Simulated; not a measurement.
# MgAlF5, a composed functional: a self-consistent calculation at fixed positions

Program: an electronic-structure code (development build), plane waves with its own PAW datasets. The cell is strained, with displaced atoms. It was generated, and needn't be a real material.

## Input

Lengths are in Å, energies in eV and positions fractional. Keys for the starting density, mixing and convergence are left out.

```yaml
crystal:
  lattice:
    - [0.009322, 0.000771, 3.503693]
    - [3.579521, -3.034961, 1.760741]
    - [3.572587, 3.037794, -1.741619]
  atoms:
    - { symbol: Mg, position: [0.952221, 0.024622, 0.003427] }
    - { symbol: Al, position: [0.021503, 0.491308, 0.480966] }
    - { symbol: F, position: [0.983651, 0.723797, 0.748065] }
    - { symbol: F, position: [0.990564, 0.262301, 0.24593] }
    - { symbol: F, position: [0.497767, 0.465427, 0.501025] }
    - { symbol: F, position: [0.719863, 0.805573, 0.212845] }
    - { symbol: F, position: [0.280259, 0.210849, 0.820605] }
kpoints:
  mp_grid: { grid: [6, 4, 4], shift: [0.0, 0.5, 0.0] }
magnetization:
  spin_polarized: false
scf:
  occupations: { method: fermi_dirac }
  lower_state_search: "off"
hamiltonian:
  pseudopotentials: { kind: paw }
  xc: { exchange: rpbe, correlation: lyp }
basis:
  ecutwfc: 420
```

## Result

- Free energy: -6535.7865 eV per cell, -933.6838 eV per atom (its zero depends on the PAW datasets)
- Energy extrapolated to zero smearing: -6535.7865 eV per cell
- Valence electrons: 48
- k-points at the start of the run: 48
- Spin: not polarised

Electrons near each atom are the smooth valence density's integral over a sphere (radii in Å: Mg 1.40, Al 1.40, F 0.96). The spheres may overlap, only waves up to 11 Å⁻¹ are summed, and the values aren't ionic charges.

| Atom | Electrons |
|---|---|
| Mg 1 | 10.03 |
| Al 2 | 5.77 |
| F 3 | 6.81 |
| F 4 | 6.91 |
| F 5 | 6.90 |
| F 6 | 6.82 |
| F 7 | 6.81 |

Long-wave Fourier components of the smooth valence density, as its integral over the cell times exp(-iG·r), in electrons:

| h k l | d, Å | Re | Im |
|---|---|---|---|
| 0 0 1 | 4.631 | 4.89 | -0.67 |
| 0 1 0 | 4.628 | 2.81 | -2.93 |
| 0 1 1 | 3.576 | 13.7 | -2.56 |
| 1 1 0 | 3.153 | -0.77 | 2.82 |
| 1 0 -1 | 3.140 | 1.15 | 1.42 |
| 0 1 -1 | 3.037 | 15.0 | 0.03 |
| 1 0 0 | 3.035 | 10.6 | 2.84 |
| 1 1 -1 | 3.034 | 8.14 | 0.66 |
| 1 1 1 | 2.320 | -9.46 | -1.29 |
| 1 2 0 | 2.318 | -10.4 | -3.25 |
| 0 0 2 | 2.316 | -5.38 | 0.86 |
| 0 2 0 | 2.314 | -6.37 | 0.03 |
| 1 0 -2 | 2.309 | -12.2 | 0.65 |
| 1 -1 -1 | 2.308 | -9.54 | 3.37 |

This state isn't known to be the ground state.
